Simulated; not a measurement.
# La2Ni2O3Se2, r2SCAN: a self-consistent calculation at fixed positions

Program: an electronic-structure code (development build), plane waves with its own PAW datasets. The cell is a known structure type with other elements put in, then strained and with its atoms displaced. It was generated, and needn't be a real material.

## Input

Lengths are in Å, energies in eV and positions fractional. Keys for the starting density, mixing and convergence are left out.

```yaml
crystal:
  lattice:
    - [0.04042, 4.191879, -0.109049]
    - [3.968773, 0.04042, 0.024957]
    - [1.948105, 2.362986, -9.284203]
  atoms:
    - { symbol: La, position: [0.755511, 0.648483, 0.628022] }
    - { symbol: La, position: [0.353521, 0.310801, 0.3379] }
    - { symbol: Ni, position: [0.987749, 0.484266, 0.029775] }
    - { symbol: Ni, position: [0.511006, 0.964051, 0.015743] }
    - { symbol: O, position: [0.282258, 0.791491, 0.468146] }
    - { symbol: O, position: [0.751003, 0.236739, 0.486191] }
    - { symbol: O, position: [0.467113, 0.528512, 0.982868] }
    - { symbol: Se, position: [0.089669, 0.032583, 0.813438] }
    - { symbol: Se, position: [0.984892, 0.962648, 0.164417] }
kpoints:
  mp_grid: { grid: [5, 5, 2], shift: [0.5, 0.0, 0.0] }
magnetization:
  spin_polarized: false
scf:
  occupations: { method: fermi_dirac }
  lower_state_search: "off"
hamiltonian:
  pseudopotentials: { kind: paw }
  xc: r2scan
basis:
  ecutwfc: 500
```

## Result

- Free energy: -36891.0612 eV per cell, -4099.0068 eV per atom (its zero depends on the PAW datasets)
- Energy extrapolated to zero smearing: -36890.9620 eV per cell
- Valence electrons: 108
- k-points at the start of the run: 26
- Spin: not polarised

Electrons near each atom are the smooth valence density's integral over a sphere (radii in Å: La 1.40, Ni 1.38, O 0.95, Se 1.40). The spheres may overlap, only waves up to 11 Å⁻¹ are summed, and the values aren't ionic charges.

| Atom | Electrons |
|---|---|
| La 1 | 8.17 |
| La 2 | 8.28 |
| Ni 3 | 17.73 |
| Ni 4 | 17.79 |
| O 5 | 5.73 |
| O 6 | 5.69 |
| O 7 | 5.62 |
| Se 8 | 15.06 |
| Se 9 | 15.34 |

Long-wave Fourier components of the smooth valence density, as its integral over the cell times exp(-iG·r), in electrons:

| h k l | d, Å | Re | Im |
|---|---|---|---|
| 0 0 1 | 9.232 | 30.5 | -6.27 |
| 0 0 2 | 4.616 | 26.6 | -7.47 |
| 1 0 1 | 4.130 | 7.09 | -2.06 |
| 1 0 0 | 4.037 | 14.1 | -3.14 |
| 0 1 0 | 3.890 | 15.5 | 2.24 |
| 0 1 1 | 3.869 | 5.20 | 3.87 |
| 1 0 2 | 3.550 | -1.45 | -2.98 |
| 1 0 -1 | 3.380 | 7.45 | -2.50 |
| 0 1 -1 | 3.355 | 8.23 | 2.21 |
| 0 1 2 | 3.315 | -4.37 | 5.78 |
| 0 0 3 | 3.077 | 6.37 | -15.9 |
| 1 1 1 | 2.910 | -5.75 | -3.14 |
| 1 -1 0 | 2.851 | -4.02 | -2.53 |
| 1 0 3 | 2.845 | -30.5 | -3.26 |

This state isn't known to be the ground state.
